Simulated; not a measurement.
# Sr, PBEsol: a self-consistent calculation at fixed positions

Program: an electronic-structure code (development build), plane waves with its own PAW datasets. The cell is a known structure type with other elements put in, then strained and with its atoms displaced. It was generated, and needn't be a real material.

## Input

Lengths are in Å, energies in eV and positions fractional. Keys for the starting density, mixing and convergence are left out.

```yaml
crystal:
  lattice:
    - [-2.560573, 2.439817, 2.36815]
    - [2.529271, -2.524672, 2.421704]
    - [2.471588, 2.435688, -2.453005]
  atoms:
    - { symbol: Sr, position: [0.92621, 0.957607, 0.942824] }
kpoints:
  mp_grid: { grid: [5, 5, 5], shift: [0.0, 0.0, 0.0] }
magnetization:
  spin_polarized: false
scf:
  occupations: { method: fermi_dirac, width: 0.011 }
  lower_state_search: "off"
hamiltonian:
  pseudopotentials: { kind: paw }
  xc: pbesol
basis:
  ecutwfc: 420
```

## Result

- Free energy: -3492.1718 eV per cell, -3492.1718 eV per atom (its zero depends on the PAW datasets)
- Energy extrapolated to zero smearing: -3492.1714 eV per cell
- Valence electrons: 10
- k-points at the start of the run: 63
- Spin: not polarised

Electrons near each atom are the smooth valence density's integral over a sphere (radii in Å: Sr 1.40). The spheres may overlap, only waves up to 11 Å⁻¹ are summed, and the values aren't ionic charges.

| Atom | Electrons |
|---|---|
| Sr 1 | 7.94 |

Long-wave Fourier components of the smooth valence density, as its integral over the cell times exp(-iG·r), in electrons:

| h k l | d, Å | Re | Im |
|---|---|---|---|
| 1 -1 0 | 3.554 | 5.28 | 1.05 |
| 1 0 -1 | 3.481 | 5.29 | 0.55 |
| 0 1 -1 | 3.477 | 5.30 | -0.49 |
| 0 1 0 | 3.434 | 5.06 | 1.38 |
| 0 0 1 | 3.427 | 4.90 | 1.84 |
| 1 0 0 | 3.355 | 4.60 | 2.30 |
| 1 -1 -1 | 2.499 | 3.62 | -0.59 |
| 1 -1 1 | 2.435 | 2.99 | 1.86 |
| 1 1 -1 | 2.394 | 3.18 | 1.24 |
| 1 -2 0 | 2.045 | 2.48 | -0.17 |
| 2 -1 -1 | 2.038 | 2.35 | 0.73 |
| 1 -2 1 | 2.035 | 2.36 | 0.70 |
| 1 0 -2 | 2.014 | 2.32 | -0.60 |
| 0 2 -1 | 2.000 | 2.32 | 0.41 |

This state isn't known to be the ground state.
